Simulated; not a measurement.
# K4Ge2As4Si, PBE: a self-consistent calculation at fixed positions

Program: an electronic-structure code (development build), plane waves with its own PAW datasets. The cell is a crystal's, with a point defect. It was generated, and needn't be a real material.

## Input

Lengths are in Å, energies in eV and positions fractional. Keys for the starting density, mixing and convergence are left out.

```yaml
crystal:
  lattice:
    - [0.060604, 0.036413, 6.602521]
    - [6.747358, -3.583649, 3.34323]
    - [6.708878, 3.625491, -3.220208]
  atoms:
    - { symbol: K, position: [0.381302, 0.989497, 0.705313] }
    - { symbol: K, position: [0.662545, 0.972308, 0.298156] }
    - { symbol: K, position: [0.161938, 0.697785, 0.001307] }
    - { symbol: K, position: [0.805279, 0.29905, 0.954309] }
    - { symbol: Ge, position: [0.279984, 0.471681, 0.533024] }
    - { symbol: Ge, position: [0.737365, 0.517529, 0.513618] }
    - { symbol: As, position: [0.32824, 0.789481, 0.424933] }
    - { symbol: As, position: [0.674714, 0.206467, 0.572947] }
    - { symbol: As, position: [0.147477, 0.444007, 0.780372] }
    - { symbol: As, position: [0.84722, 0.582235, 0.205755] }
    - { symbol: Si, position: [0.74979, 0.309829, 0.293132] }
kpoints:
  mp_grid: { grid: [4, 3, 3], shift: [0.0, 0.5, 0.0] }
magnetization:
  spin_polarized: false
scf:
  occupations: { method: fermi_dirac }
  lower_state_search: "off"
hamiltonian:
  pseudopotentials: { kind: paw }
  xc: pbe
basis:
  ecutwfc: 420
```

## Result

- Free energy: -34803.1759 eV per cell, -3163.9251 eV per atom (its zero depends on the PAW datasets)
- Energy extrapolated to zero smearing: -34803.1325 eV per cell
- Valence electrons: 128
- k-points at the start of the run: 19
- Spin: not polarised

Electrons near each atom are the smooth valence density's integral over a sphere (radii in Å: K 1.40, Ge 1.40, As 1.40, Si 1.40). The spheres may overlap, only waves up to 11 Å⁻¹ are summed, and the values aren't ionic charges.

| Atom | Electrons |
|---|---|
| K 1 | 7.85 |
| K 2 | 7.85 |
| K 3 | 7.87 |
| K 4 | 7.88 |
| Ge 5 | 12.94 |
| Ge 6 | 12.98 |
| As 7 | 14.04 |
| As 8 | 14.09 |
| As 9 | 14.06 |
| As 10 | 13.97 |
| Si 11 | 3.10 |

Long-wave Fourier components of the smooth valence density, as its integral over the cell times exp(-iG·r), in electrons:

| h k l | d, Å | Re | Im |
|---|---|---|---|
| 0 1 1 | 6.727 | 27.5 | -1.97 |
| 0 0 1 | 6.395 | -33.3 | 2.92 |
| 0 1 0 | 6.363 | -33.4 | 0.21 |
| 1 1 0 | 5.970 | -0.52 | 1.91 |
| 1 0 -1 | 5.884 | 3.40 | 0.23 |
| 1 0 0 | 4.906 | -2.71 | 4.76 |
| 1 1 -1 | 4.854 | 1.07 | 1.88 |
| 1 1 1 | 3.998 | -20.0 | 0.92 |
| 1 2 0 | 3.954 | 25.6 | -6.85 |
| 1 -1 -1 | 3.931 | 16.9 | 1.13 |
| 1 0 -2 | 3.919 | -23.4 | -2.65 |
| 0 1 2 | 3.824 | -21.3 | 5.39 |
| 0 2 1 | 3.803 | -22.5 | 2.91 |
| 1 2 1 | 3.742 | -6.66 | -0.84 |

This state isn't known to be the ground state.
